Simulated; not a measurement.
# Be2Ge6Sn6, a composed functional: a self-consistent calculation at fixed positions

Program: an electronic-structure code (development build), plane waves with its own PAW datasets. The cell is a known structure type with other elements put in, at an estimated volume. It was generated, and needn't be a real material.

## Input

Lengths are in Å, energies in eV and positions fractional. Keys for the starting density, mixing and convergence are left out.

```yaml
crystal:
  lattice:
    - [3.745473, 0.0, 0.0]
    - [0.0, 8.679966, 0.0]
    - [0.0, 0.0, 10.667722]
  atoms:
    - { symbol: Be, position: [0.0, 0.37, 0.0012] }
    - { symbol: Be, position: [0.0, 0.63, 0.5012] }
    - { symbol: Ge, position: [0.5, 0.18517, 0.41319] }
    - { symbol: Ge, position: [0.5, 0.81483, 0.91319] }
    - { symbol: Ge, position: [0.0, 0.70575, 0.22415] }
    - { symbol: Ge, position: [0.0, 0.29425, 0.72415] }
    - { symbol: Ge, position: [0.0, 0.00306, 0.14629] }
    - { symbol: Ge, position: [0.0, 0.99694, 0.64629] }
    - { symbol: Sn, position: [0.0, 0.2346, 0.277] }
    - { symbol: Sn, position: [0.0, 0.7654, 0.777] }
    - { symbol: Sn, position: [0.5, 0.0677, 0.0064] }
    - { symbol: Sn, position: [0.5, 0.9323, 0.5064] }
    - { symbol: Sn, position: [0.5, 0.6288, 0.0782] }
    - { symbol: Sn, position: [0.5, 0.3712, 0.5782] }
kpoints:
  mp_grid: { grid: [5, 2, 2], shift: [0.5, 0.0, 0.0] }
magnetization:
  spin_polarized: false
scf:
  occupations: { method: fermi_dirac }
  lower_state_search: "off"
hamiltonian:
  pseudopotentials: { kind: paw }
  xc: { exchange: r2scan, correlation: pbesol }
basis:
  ecutwfc: 500
```

## Result

- Free energy: -62311.0534 eV per cell, -4450.7895 eV per atom (its zero depends on the PAW datasets)
- Energy extrapolated to zero smearing: -62310.9188 eV per cell
- Valence electrons: 172
- k-points at the start of the run: 12
- Spin: not polarised

Electrons near each atom are the smooth valence density's integral over a sphere (radii in Å: Be 1.31, Ge 1.40, Sn 1.40). The spheres may overlap, only waves up to 11 Å⁻¹ are summed, and the values aren't ionic charges.

| Atom | Electrons |
|---|---|
| Be 1 | 1.06 |
| Be 2 | 1.06 |
| Ge 3 | 13.58 |
| Ge 4 | 13.58 |
| Ge 5 | 12.90 |
| Ge 6 | 12.90 |
| Ge 7 | 13.28 |
| Ge 8 | 13.28 |
| Sn 9 | 12.50 |
| Sn 10 | 12.50 |
| Sn 11 | 12.52 |
| Sn 12 | 12.52 |
| Sn 13 | 12.49 |
| Sn 14 | 12.49 |

Long-wave Fourier components of the smooth valence density, as its integral over the cell times exp(-iG·r), in electrons:

| h k l | d, Å | Re | Im |
|---|---|---|---|
| 0 1 0 | 8.680 | 35.6 | 0.00 |
| 0 1 1 | 6.733 | -4.43 | 31.3 |
| 0 1 -1 | 6.733 | 4.43 | 31.3 |
| 0 0 2 | 5.334 | -1.95 | -23.0 |
| 0 1 2 | 4.544 | 12.1 | -0.82 |
| 0 1 -2 | 4.544 | 12.1 | 0.82 |
| 0 2 0 | 4.340 | -20.1 | 0.00 |
| 0 2 1 | 4.020 | -34.6 | -19.0 |
| 0 2 -1 | 4.020 | 34.6 | -19.0 |
| 1 0 0 | 3.745 | 3.72 | 0.00 |
| 1 1 0 | 3.439 | 3.85 | 0.00 |
| 1 -1 0 | 3.439 | 3.85 | 0.00 |
| 0 2 2 | 3.366 | 32.3 | -33.1 |
| 0 2 -2 | 3.366 | 32.3 | 33.1 |

This state isn't known to be the ground state.
